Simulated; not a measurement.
# Hg2La2, PBE: a self-consistent calculation at fixed positions

Program: an electronic-structure code (development build), plane waves with its own PAW datasets. The cell is strained, with displaced atoms. It was generated, and needn't be a real material.

## Input

Lengths are in Å, energies in eV and positions fractional. Keys for the starting density, mixing and convergence are left out.

```yaml
crystal:
  lattice:
    - [7.721751, 0.018118, 0.001701]
    - [0.009059, 3.879284, 0.001059]
    - [0.000851, 0.001059, 3.88726]
  atoms:
    - { symbol: Hg, position: [0.983101, 0.045452, 0.948467] }
    - { symbol: Hg, position: [0.532113, 0.980623, 0.985858] }
    - { symbol: La, position: [0.220582, 0.526893, 0.498181] }
    - { symbol: La, position: [0.753837, 0.474043, 0.555716] }
kpoints:
  mp_grid: { grid: [3, 5, 5], shift: [0.5, 0.5, 0.5] }
magnetization:
  spin_polarized: false
scf:
  occupations: { method: cold, width: 0.2701 }
  lower_state_search: "off"
hamiltonian:
  pseudopotentials: { kind: paw }
  xc: pbe
basis:
  ecutwfc: 420
```

## Result

- Free energy: -40128.5536 eV per cell, -10032.1384 eV per atom (its zero depends on the PAW datasets)
- Energy extrapolated to zero smearing: -40128.5369 eV per cell
- Valence electrons: 62
- k-points at the start of the run: 38
- Spin: not polarised

Electrons near each atom are the smooth valence density's integral over a sphere (radii in Å: Hg 1.40, La 1.40). The spheres may overlap, only waves up to 11 Å⁻¹ are summed, and the values aren't ionic charges.

| Atom | Electrons |
|---|---|
| Hg 1 | 18.74 |
| Hg 2 | 18.64 |
| La 3 | 8.19 |
| La 4 | 8.28 |

Long-wave Fourier components of the smooth valence density, as its integral over the cell times exp(-iG·r), in electrons:

| h k l | d, Å | Re | Im |
|---|---|---|---|
| 1 0 0 | 7.722 | 2.19 | 5.85 |
| 0 0 1 | 3.887 | 18.0 | 8.06 |
| 0 1 0 | 3.879 | 17.9 | -2.39 |
| 2 0 0 | 3.861 | 17.3 | -4.52 |
| 1 1 0 | 3.473 | 0.43 | -1.38 |
| 1 0 1 | 3.473 | -3.98 | 7.62 |
| 1 0 -1 | 3.471 | 0.99 | 1.13 |
| 1 -1 0 | 3.460 | -2.97 | 9.51 |
| 0 1 1 | 2.747 | 29.4 | 1.70 |
| 0 1 -1 | 2.745 | 27.1 | -5.19 |
| 2 1 0 | 2.743 | 29.1 | -2.99 |
| 2 0 1 | 2.740 | 26.9 | 2.27 |
| 2 0 -1 | 2.739 | 27.8 | -4.55 |
| 2 -1 0 | 2.730 | 26.0 | 0.73 |

This state isn't known to be the ground state.
